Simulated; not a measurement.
# F6KRb2Bi, a composed functional: a self-consistent calculation at fixed positions

Program: an electronic-structure code (development build), plane waves with its own PAW datasets. The cell is strained, with displaced atoms. It was generated, and needn't be a real material.

## Input

Lengths are in Å, energies in eV and positions fractional. Keys for the starting density, mixing and convergence are left out.

```yaml
crystal:
  lattice:
    - [-0.004091, 4.786955, 4.783668]
    - [4.798102, -0.012166, 4.791743]
    - [4.798248, 4.795176, -0.012311]
  atoms:
    - { symbol: F, position: [0.772399, 0.231897, 0.207519] }
    - { symbol: F, position: [0.230645, 0.777549, 0.241871] }
    - { symbol: F, position: [0.289676, 0.754977, 0.758089] }
    - { symbol: F, position: [0.790419, 0.183571, 0.757984] }
    - { symbol: F, position: [0.19414, 0.238659, 0.778797] }
    - { symbol: F, position: [0.754647, 0.776764, 0.222065] }
    - { symbol: K, position: [0.469815, 0.498468, 0.538267] }
    - { symbol: Rb, position: [0.230536, 0.271112, 0.280919] }
    - { symbol: Rb, position: [0.712876, 0.752862, 0.777672] }
    - { symbol: Bi, position: [0.020703, 0.01165, 0.998922] }
kpoints:
  mp_grid: { grid: [3, 3, 3], shift: [0.0, 0.5, 0.5] }
magnetization:
  spin_polarized: false
scf:
  occupations: { method: fermi_dirac }
  lower_state_search: "off"
hamiltonian:
  pseudopotentials: { kind: paw }
  xc: { exchange: { b88: 0.2, rpw86: 0.8 }, correlation: lyp }
basis:
  ecutwfc: 420
```

## Result

- Free energy: -25510.1622 eV per cell, -2551.0162 eV per atom (its zero depends on the PAW datasets)
- Energy extrapolated to zero smearing: -25510.1622 eV per cell
- Valence electrons: 84
- k-points at the start of the run: 14
- Spin: not polarised

Electrons near each atom are the smooth valence density's integral over a sphere (radii in Å: F 0.96, K 1.40, Rb 1.40, Bi 1.40). The spheres may overlap, only waves up to 11 Å⁻¹ are summed, and the values aren't ionic charges.

| Atom | Electrons |
|---|---|
| F 1 | 6.71 |
| F 2 | 6.69 |
| F 3 | 6.68 |
| F 4 | 6.67 |
| F 5 | 6.78 |
| F 6 | 6.65 |
| K 7 | 7.90 |
| Rb 8 | 7.40 |
| Rb 9 | 7.40 |
| Bi 10 | 12.93 |

Long-wave Fourier components of the smooth valence density, as its integral over the cell times exp(-iG·r), in electrons:

| h k l | d, Å | Re | Im |
|---|---|---|---|
| 0 0 1 | 5.547 | 9.66 | 2.01 |
| 0 1 0 | 5.547 | 10.1 | -0.21 |
| 1 0 0 | 5.535 | 7.97 | -2.51 |
| 1 1 1 | 5.528 | 10.6 | -1.89 |
| 0 1 1 | 4.800 | 18.6 | 0.00 |
| 1 0 1 | 4.797 | 18.2 | 0.17 |
| 1 1 0 | 4.794 | 18.5 | -4.74 |
| 0 1 -1 | 3.398 | 13.2 | 0.19 |
| 1 -1 0 | 3.395 | 13.3 | 10.0 |
| 1 0 -1 | 3.393 | 12.4 | 5.49 |
| 1 1 2 | 3.392 | 12.5 | -5.74 |
| 1 2 1 | 3.390 | 11.8 | -2.53 |
| 2 1 1 | 3.384 | 11.5 | -6.58 |
| 1 -1 1 | 2.897 | -3.23 | 1.32 |

This state isn't known to be the ground state.
